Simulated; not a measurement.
# Cu4S8Yb4, PBE: a self-consistent calculation at fixed positions

Program: an electronic-structure code (development build), plane waves with its own PAW datasets. The cell is strained, with displaced atoms. It was generated, and needn't be a real material.

## Input

Lengths are in Å, energies in eV and positions fractional. Keys for the starting density, mixing and convergence are left out.

```yaml
crystal:
  lattice:
    - [13.22278, -0.04931, -0.016941]
    - [-0.014655, 3.940336, -0.00602]
    - [-0.008015, -0.009584, 6.253759]
  atoms:
    - { symbol: Cu, position: [0.454001, 0.159832, 0.358962] }
    - { symbol: Cu, position: [0.042635, 0.768617, 0.918926] }
    - { symbol: Cu, position: [0.93879, 0.200724, 0.115766] }
    - { symbol: Cu, position: [0.561413, 0.754878, 0.602085] }
    - { symbol: S, position: [0.308237, 0.227933, 0.207439] }
    - { symbol: S, position: [0.219456, 0.776335, 0.740306] }
    - { symbol: S, position: [0.791893, 0.238191, 0.33073] }
    - { symbol: S, position: [0.709526, 0.66192, 0.777363] }
    - { symbol: Yb, position: [0.121041, 0.208672, 0.479153] }
    - { symbol: Yb, position: [0.346656, 0.772822, 0.995604] }
    - { symbol: Yb, position: [0.653632, 0.28147, 0.041951] }
    - { symbol: Yb, position: [0.865761, 0.718225, 0.491258] }
    - { symbol: S, position: [0.462409, 0.237845, 0.707944] }
    - { symbol: S, position: [0.05002, 0.694216, 0.27017] }
    - { symbol: S, position: [0.970236, 0.238504, 0.769582] }
    - { symbol: S, position: [0.522741, 0.643231, 0.203599] }
kpoints:
  mp_grid: { grid: [2, 5, 3], shift: [0.5, 0.0, 0.0] }
magnetization:
  spin_polarized: false
scf:
  occupations: { method: fermi_dirac }
  lower_state_search: "off"
hamiltonian:
  pseudopotentials: { kind: paw }
  xc: pbe
basis:
  ecutwfc: 420
```

## Result

- Free energy: -88912.2692 eV per cell, -5557.0168 eV per atom (its zero depends on the PAW datasets)
- Energy extrapolated to zero smearing: -88911.8671 eV per cell
- Valence electrons: 220
- k-points at the start of the run: 15
- Spin: not polarised

Electrons near each atom are the smooth valence density's integral over a sphere (radii in Å: Cu 1.40, S 1.32, Yb 1.40). The spheres may overlap, only waves up to 11 Å⁻¹ are summed, and the values aren't ionic charges.

| Atom | Electrons |
|---|---|
| Cu 1 | 18.92 |
| Cu 2 | 18.64 |
| Cu 3 | 18.59 |
| Cu 4 | 18.46 |
| S 5 | 5.65 |
| S 6 | 5.44 |
| S 7 | 5.63 |
| S 8 | 5.50 |
| Yb 9 | 22.08 |
| Yb 10 | 22.40 |
| Yb 11 | 22.21 |
| Yb 12 | 22.22 |
| S 13 | 5.35 |
| S 14 | 5.57 |
| S 15 | 5.50 |
| S 16 | 5.50 |

Long-wave Fourier components of the smooth valence density, as its integral over the cell times exp(-iG·r), in electrons:

| h k l | d, Å | Re | Im |
|---|---|---|---|
| 1 0 0 | 13.223 | 4.86 | 3.97 |
| 2 0 0 | 6.611 | 39.8 | 1.89 |
| 0 0 1 | 6.254 | 2.34 | -14.4 |
| 1 0 -1 | 5.659 | -5.87 | -5.99 |
| 1 0 1 | 5.648 | -1.84 | -3.51 |
| 2 0 -1 | 4.549 | -28.9 | 8.70 |
| 2 0 1 | 4.537 | 12.0 | 0.30 |
| 3 0 0 | 4.407 | 10.5 | -0.57 |
| 0 1 0 | 3.940 | 12.3 | 2.00 |
| 1 -1 0 | 3.784 | -4.54 | -13.7 |
| 1 1 0 | 3.768 | 6.10 | -15.8 |
| 3 0 -1 | 3.607 | 93.7 | -1.89 |
| 3 0 1 | 3.598 | 83.8 | 6.95 |
| 2 -1 0 | 3.396 | 30.5 | 7.83 |

This state isn't known to be the ground state.
